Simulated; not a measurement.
# SmCd2, a composed functional: a self-consistent calculation at fixed positions

Program: an electronic-structure code (development build), plane waves with its own PAW datasets. The cell is strained, with displaced atoms. It was generated, and needn't be a real material.

## Input

Lengths are in Å, energies in eV and positions fractional. Keys for the starting density, mixing and convergence are left out.

```yaml
crystal:
  lattice:
    - [2.553173, 4.512099, -0.09045]
    - [-2.368248, 4.405333, 0.023162]
    - [-0.078905, -0.026981, 3.378892]
  atoms:
    - { symbol: Sm, position: [0.008365, 0.968322, 0.003626] }
    - { symbol: Cd, position: [0.314533, 0.324615, 0.384658] }
    - { symbol: Cd, position: [0.710161, 0.64285, 0.590087] }
kpoints:
  mp_grid: { grid: [4, 4, 5], shift: [0.5, 0.5, 0.0] }
magnetization:
  spin_polarized: false
scf:
  occupations: { method: cold, width: 0.0111 }
  lower_state_search: "off"
hamiltonian:
  pseudopotentials: { kind: paw }
  xc: { exchange: { rpbe: 0.43, b88: 0.57 }, correlation: pbe }
basis:
  ecutwfc: 420
```

## Result

- Free energy: -24798.1906 eV per cell, -8266.0635 eV per atom (its zero depends on the PAW datasets)
- Energy extrapolated to zero smearing: -24798.1906 eV per cell
- Valence electrons: 56
- k-points at the start of the run: 40
- Spin: not polarised

Electrons near each atom are the smooth valence density's integral over a sphere (radii in Å: Sm 1.40, Cd 1.40). The spheres may overlap, only waves up to 11 Å⁻¹ are summed, and the values aren't ionic charges.

| Atom | Electrons |
|---|---|
| Sm 1 | 13.75 |
| Cd 2 | 18.83 |
| Cd 3 | 18.82 |

Long-wave Fourier components of the smooth valence density, as its integral over the cell times exp(-iG·r), in electrons:

| h k l | d, Å | Re | Im |
|---|---|---|---|
| 1 1 0 | 4.455 | -8.97 | 1.21 |
| 1 0 0 | 4.381 | 1.01 | 0.21 |
| 0 1 0 | 4.229 | -6.30 | 0.47 |
| 0 0 1 | 3.376 | -13.5 | -2.06 |
| 1 0 -1 | 2.738 | 28.4 | -3.49 |
| 1 1 -1 | 2.709 | 8.32 | 1.28 |
| 0 1 1 | 2.682 | 5.78 | 1.02 |
| 1 1 1 | 2.673 | 31.4 | 3.41 |
| 1 0 1 | 2.614 | -0.10 | -0.58 |
| 0 1 -1 | 2.597 | 29.9 | 2.14 |
| 2 1 0 | 2.591 | 30.0 | -0.50 |
| 1 2 0 | 2.496 | 29.6 | 5.32 |
| 1 -1 0 | 2.457 | 28.6 | -5.71 |
| 2 2 0 | 2.228 | 1.20 | 1.54 |

This state isn't known to be the ground state.
